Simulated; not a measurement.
# Sr16O16, PBE +U: a self-consistent calculation at fixed positions

Program: an electronic-structure code (development build), plane waves with its own PAW datasets. The cell is a crystal's, with a point defect. It was generated, and needn't be a real material.

## Input

Lengths are in Å, energies in eV and positions fractional. Keys for the starting density, mixing and convergence are left out.

```yaml
crystal:
  lattice:
    - [-5.21714802, 5.21714802, 5.21714802]
    - [5.21714802, -5.21714802, 5.21714802]
    - [5.21714802, 5.21714802, -5.21714802]
  atoms:
    - { symbol: Sr, position: [0.99309758, 0.99309758, 0.0] }
    - { symbol: Sr, position: [0.99309758, 0.25, 0.74309758] }
    - { symbol: Sr, position: [0.0, 0.5, 0.5] }
    - { symbol: Sr, position: [0.0, 0.75, 0.25] }
    - { symbol: Sr, position: [0.25, 0.99309758, 0.74309758] }
    - { symbol: Sr, position: [0.25, 0.25, 0.5] }
    - { symbol: Sr, position: [0.25, 0.50690242, 0.25690242] }
    - { symbol: Sr, position: [0.25, 0.75, 0.0] }
    - { symbol: Sr, position: [0.5, 0.0, 0.5] }
    - { symbol: Sr, position: [0.50690242, 0.25, 0.25690242] }
    - { symbol: Sr, position: [0.50690242, 0.50690242, 0.0] }
    - { symbol: Sr, position: [0.5, 0.75, 0.75] }
    - { symbol: Sr, position: [0.75, 0.0, 0.25] }
    - { symbol: Sr, position: [0.75, 0.25, 0.0] }
    - { symbol: Sr, position: [0.75, 0.5, 0.75] }
    - { symbol: Sr, position: [0.75, 0.75, 0.5] }
    - { symbol: O, position: [0.5, 0.5, 0.5] }
    - { symbol: O, position: [0.5, 0.75, 0.25] }
    - { symbol: O, position: [0.5, 0.0, 0.0] }
    - { symbol: O, position: [0.5, 0.25, 0.75] }
    - { symbol: O, position: [0.75, 0.5, 0.25] }
    - { symbol: O, position: [0.75, 0.75, 0.0] }
    - { symbol: O, position: [0.75, 0.0, 0.75] }
    - { symbol: O, position: [0.75, 0.25, 0.5] }
    - { symbol: O, position: [0.0, 0.5, 0.0] }
    - { symbol: O, position: [0.0, 0.75, 0.75] }
    - { symbol: O, position: [0.0, 0.0, 0.5] }
    - { symbol: O, position: [0.0, 0.25, 0.25] }
    - { symbol: O, position: [0.25, 0.5, 0.75] }
    - { symbol: O, position: [0.25, 0.75, 0.5] }
    - { symbol: O, position: [0.25, 0.0, 0.25] }
    - { symbol: O, position: [0.25, 0.25, 0.0] }
kpoints:
  mp_grid: { grid: [3, 3, 3], shift: [0.5, 0.5, 0.5] }
magnetization:
  spin_polarized: true
  initial_magnetization: 1.0
scf:
  occupations: { method: fermi_dirac }
hamiltonian:
  pseudopotentials: { kind: paw }
  xc: pbe
  hubbard:
    projectors: all-electron-ortho-atomic
    sites: [{ species: O, l: p, u_eff: 7.57 }]
basis:
  ecutwfc: 420
total_charge: 1
```

## Result

- Free energy: -65814.0128 eV per cell, -2056.6879 eV per atom (its zero depends on the PAW datasets)
- Energy extrapolated to zero smearing: -65814.0128 eV per cell
- Valence electrons: 255
- k-points at the start of the run: 14 (the crystal's symmetry wasn't imposed)
- Spin: collinear

Electrons near each atom are the smooth valence density's integral over a sphere (radii in Å: Sr 1.40, O 0.95). The spheres may overlap, only waves up to 11 Å⁻¹ are summed, and the values aren't ionic charges. The spin moments are the program's own, from other spheres that don't overlap.

| Atom | Electrons | Spin moment, μB |
|---|---|---|
| Sr 1 | 8.07 | 0.00 |
| Sr 2 | 8.06 | 0.00 |
| Sr 3 | 8.07 | 0.00 |
| Sr 4 | 8.07 | 0.00 |
| Sr 5 | 8.06 | 0.00 |
| Sr 6 | 8.07 | 0.00 |
| Sr 7 | 8.06 | 0.00 |
| Sr 8 | 8.07 | 0.00 |
| Sr 9 | 8.07 | 0.00 |
| Sr 10 | 8.06 | 0.00 |
| Sr 11 | 8.07 | 0.00 |
| Sr 12 | 8.07 | 0.00 |
| Sr 13 | 8.07 | 0.00 |
| Sr 14 | 8.07 | 0.00 |
| Sr 15 | 8.07 | 0.00 |
| Sr 16 | 8.07 | 0.00 |
| O 17 | 5.71 | 0.00 |
| O 18 | 5.71 | 0.00 |
| O 19 | 5.71 | 0.00 |
| O 20 | 5.71 | 0.00 |
| O 21 | 5.71 | 0.00 |
| O 22 | 5.72 | 0.00 |
| O 23 | 5.71 | 0.00 |
| O 24 | 5.72 | 0.01 |
| O 25 | 5.71 | 0.00 |
| O 26 | 5.71 | 0.00 |
| O 27 | 5.71 | 0.00 |
| O 28 | 5.71 | 0.00 |
| O 29 | 5.71 | 0.00 |
| O 30 | 5.72 | 0.01 |
| O 31 | 5.71 | 0.00 |
| O 32 | 5.46 | 0.90 |

Long-wave Fourier components of the smooth valence density, as its integral over the cell times exp(-iG·r), in electrons:

| h k l | d, Å | Re | Im |
|---|---|---|---|
| 0 0 1 | 7.378 | -1.78 | 0.00 |
| 0 1 0 | 7.378 | 0.00 | 1.78 |
| 0 1 -1 | 7.378 | 0.00 | 1.78 |
| 1 0 0 | 7.378 | 0.00 | 1.78 |
| 1 0 -1 | 7.378 | 0.00 | 1.78 |
| 1 -1 0 | 7.378 | -1.74 | 0.00 |
| 1 1 -1 | 5.217 | 0.49 | 0.00 |
| 1 -1 1 | 5.217 | -0.41 | 0.00 |
| 1 -1 -1 | 5.217 | -0.41 | 0.00 |
| 0 1 1 | 4.260 | 0.00 | 1.46 |
| 0 1 -2 | 4.260 | 0.00 | 1.46 |
| 0 2 -1 | 4.260 | 1.41 | 0.00 |
| 1 0 1 | 4.260 | 0.00 | 1.46 |
| 1 0 -2 | 4.260 | 0.00 | 1.46 |

This state isn't known to be the ground state.
